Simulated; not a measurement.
# YOs2Si2, r2SCAN: a self-consistent calculation at fixed positions

Program: an electronic-structure code (development build), plane waves with its own PAW datasets. The cell is disordered. It was generated, and needn't be a real material.

## Input

Lengths are in Å, energies in eV and positions fractional. Keys for the starting density, mixing and convergence are left out.

```yaml
crystal:
  lattice:
    - [4.146135, 0.098483, 0.377671]
    - [0.359347, 4.908464, 0.13483]
    - [-0.437451, -0.172006, 4.254513]
  atoms:
    - { symbol: "Y", position: [0.924157, 0.521994, 0.068761] }
    - { symbol: Os, position: [0.751598, 0.038742, 0.376577] }
    - { symbol: Os, position: [0.267348, 0.997891, 0.028127] }
    - { symbol: Si, position: [0.565937, 0.462195, 0.572321] }
    - { symbol: Si, position: [0.16901, 0.75283, 0.570829] }
kpoints:
  mp_grid: { grid: [4, 4, 4], shift: [0.5, 0.0, 0.0] }
magnetization:
  spin_polarized: false
scf:
  occupations: { method: cold, width: 0.0605 }
  lower_state_search: "off"
hamiltonian:
  pseudopotentials: { kind: paw }
  xc: r2scan
basis:
  ecutwfc: 500
```

## Result

- Free energy: -27930.2396 eV per cell, -5586.0479 eV per atom (its zero depends on the PAW datasets)
- Energy extrapolated to zero smearing: -27930.2401 eV per cell
- Valence electrons: 51
- k-points at the start of the run: 32
- Spin: not polarised

Electrons near each atom are the smooth valence density's integral over a sphere (radii in Å: Y 1.40, Os 1.40, Si 1.40). The spheres may overlap, only waves up to 11 Å⁻¹ are summed, and the values aren't ionic charges.

| Atom | Electrons |
|---|---|
| Y 1 | 9.27 |
| Os 2 | 15.14 |
| Os 3 | 14.98 |
| Si 4 | 3.89 |
| Si 5 | 4.28 |

Long-wave Fourier components of the smooth valence density, as its integral over the cell times exp(-iG·r), in electrons:

| h k l | d, Å | Re | Im |
|---|---|---|---|
| 0 1 0 | 4.899 | 14.9 | 0.09 |
| 0 0 1 | 4.279 | 6.04 | -11.7 |
| 1 0 0 | 4.144 | 4.41 | 2.39 |
| 1 1 0 | 3.329 | -1.20 | -1.81 |
| 0 1 -1 | 3.254 | 0.68 | 8.28 |
| 0 1 1 | 3.193 | -2.83 | -4.85 |
| 1 -1 0 | 3.020 | -7.70 | -4.48 |
| 1 0 -1 | 2.993 | -2.39 | -10.6 |
| 1 0 1 | 2.961 | 9.58 | -14.6 |
| 1 1 -1 | 2.656 | -10.5 | -16.0 |
| 1 1 1 | 2.601 | -3.72 | -13.3 |
| 1 -1 1 | 2.472 | 0.18 | -10.9 |
| 1 -1 -1 | 2.463 | -5.60 | -16.3 |
| 0 2 0 | 2.449 | 16.9 | -3.91 |

This state isn't known to be the ground state.
